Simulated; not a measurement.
# BaSb2O6, r2SCAN: a self-consistent calculation at fixed positions

Program: an electronic-structure code (development build), plane waves with its own PAW datasets. The cell is strained, with displaced atoms. It was generated, and needn't be a real material.

## Input

Lengths are in Å, energies in eV and positions fractional. Keys for the starting density, mixing and convergence are left out.

```yaml
crystal:
  lattice:
    - [2.64981, 4.449513, 0.019482]
    - [-2.753566, 4.509417, 0.096524]
    - [-0.083675, 0.072742, 5.706696]
  atoms:
    - { symbol: Ba, position: [0.95303, 0.055335, 0.010132] }
    - { symbol: Sb, position: [0.322562, 0.350581, 0.495256] }
    - { symbol: Sb, position: [0.668124, 0.675675, 0.47079] }
    - { symbol: O, position: [0.404133, 0.623835, 0.343262] }
    - { symbol: O, position: [0.998793, 0.357339, 0.354963] }
    - { symbol: O, position: [0.598162, 0.032679, 0.329315] }
    - { symbol: O, position: [0.012773, 0.617941, 0.701856] }
    - { symbol: O, position: [0.633439, 0.370024, 0.665437] }
    - { symbol: O, position: [0.406222, 0.978045, 0.65946] }
kpoints:
  mp_grid: { grid: [4, 4, 3], shift: [0.5, 0.5, 0.0] }
magnetization:
  spin_polarized: false
scf:
  occupations: { method: fermi_dirac }
  lower_state_search: "off"
hamiltonian:
  pseudopotentials: { kind: paw }
  xc: r2scan
basis:
  ecutwfc: 500
```

## Result

- Free energy: -22373.0519 eV per cell, -2485.8947 eV per atom (its zero depends on the PAW datasets)
- Energy extrapolated to zero smearing: -22373.0519 eV per cell
- Valence electrons: 76
- k-points at the start of the run: 24
- Spin: not polarised

Electrons near each atom are the smooth valence density's integral over a sphere (radii in Å: Ba 1.40, Sb 1.40, O 0.95). The spheres may overlap, only waves up to 11 Å⁻¹ are summed, and the values aren't ionic charges.

| Atom | Electrons |
|---|---|
| Ba 1 | 7.34 |
| Sb 2 | 14.54 |
| Sb 3 | 14.88 |
| O 4 | 6.11 |
| O 5 | 5.94 |
| O 6 | 5.94 |
| O 7 | 5.73 |
| O 8 | 5.88 |
| O 9 | 5.86 |

Long-wave Fourier components of the smooth valence density, as the integral over the cell of the density times exp(-iG·r), in electrons:

| h k l | d, Å | Re | Im |
|---|---|---|---|
| 0 0 1 | 5.704 | -34.3 | -1.90 |
| 0 1 0 | 4.671 | -10.3 | -2.19 |
| 1 0 0 | 4.580 | -11.0 | 2.12 |
| 1 1 0 | 4.478 | -9.41 | -0.71 |
| 0 1 1 | 3.682 | 16.0 | -1.40 |
| 1 0 -1 | 3.591 | 15.9 | -0.55 |
| 1 1 1 | 3.566 | 13.2 | 1.06 |
| 1 0 1 | 3.552 | 18.0 | 3.72 |
| 0 1 -1 | 3.549 | 16.5 | -0.32 |
| 1 1 -1 | 3.480 | 17.7 | 0.93 |
| 0 0 2 | 2.852 | 6.39 | 4.76 |
| 1 -1 0 | 2.700 | 4.70 | 4.00 |
| 1 2 0 | 2.637 | 6.87 | -2.35 |
| 2 1 0 | 2.588 | 7.86 | 1.46 |

This state isn't known to be the ground state.
